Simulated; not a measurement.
# AlF5, PBE: a self-consistent calculation at fixed positions

Program: an electronic-structure code (development build), plane waves with its own PAW datasets. The system is an isolated atom, molecule or cluster in a periodic box.

## Input

Lengths are in Å, energies in eV and positions fractional. Keys for the starting density, mixing and convergence are left out.

```yaml
crystal:
  lattice:
    - [14.905692, 0.0, 0.0]
    - [0.0, 14.905692, 0.0]
    - [0.0, 0.0, 14.905692]
  atoms:
    - { symbol: Al, position: [0.5, 0.5, 0.5] }
    - { symbol: F, position: [0.607655163, 0.5, 0.5] }
    - { symbol: F, position: [0.446172418, 0.593232106, 0.5] }
    - { symbol: F, position: [0.446172418, 0.406767894, 0.5] }
    - { symbol: F, position: [0.5, 0.5, 0.607655163] }
    - { symbol: F, position: [0.5, 0.5, 0.392344837] }
kpoints:
  mp_grid: { grid: [1, 1, 1], shift: [0.0, 0.0, 0.0] }
magnetization:
  spin_polarized: false
scf:
  occupations: { method: gaussian, width: 0.0281 }
  lower_state_search: "off"
hamiltonian:
  pseudopotentials: { kind: paw }
  xc: pbe
basis:
  ecutwfc: 420
```

## Result

- Free energy: -4575.3124 eV per cell, -762.5521 eV per atom (its zero depends on the PAW datasets)
- Energy extrapolated to zero smearing: -4575.2965 eV per cell
- Valence electrons: 38
- k-points at the start of the run: 1
- Spin: not polarised

Electrons near each atom are the smooth valence density's integral over a sphere (radii in Å: Al 1.40, F 0.96). The spheres may overlap, only waves up to 11 Å⁻¹ are summed, and the values aren't ionic charges.

| Atom | Electrons |
|---|---|
| Al 1 | 8.48 |
| F 2 | 6.65 |
| F 3 | 6.65 |
| F 4 | 6.65 |
| F 5 | 6.63 |
| F 6 | 6.63 |

Long-wave Fourier components of the smooth valence density, as its integral over the cell times exp(-iG·r), in electrons:

| h k l | d, Å | Re | Im |
|---|---|---|---|
| 0 0 1 | 14.906 | -34.3 | 0.00 |
| 0 1 0 | 14.906 | -35.1 | 0.00 |
| 1 0 0 | 14.906 | -35.1 | -0.27 |
| 0 1 1 | 10.540 | 31.5 | 0.00 |
| 0 1 -1 | 10.540 | 31.5 | 0.00 |
| 1 0 1 | 10.540 | 31.5 | 0.27 |
| 1 0 -1 | 10.540 | 31.5 | 0.27 |
| 1 1 0 | 10.540 | 32.4 | -0.52 |
| 1 -1 0 | 10.540 | 32.4 | -0.52 |
| 1 1 1 | 8.606 | -28.8 | 0.51 |
| 1 1 -1 | 8.606 | -28.8 | 0.51 |
| 1 -1 1 | 8.606 | -28.8 | 0.51 |
| 1 -1 -1 | 8.606 | -28.8 | 0.51 |
| 0 0 2 | 7.453 | 25.2 | 0.00 |

This state isn't known to be the ground state.
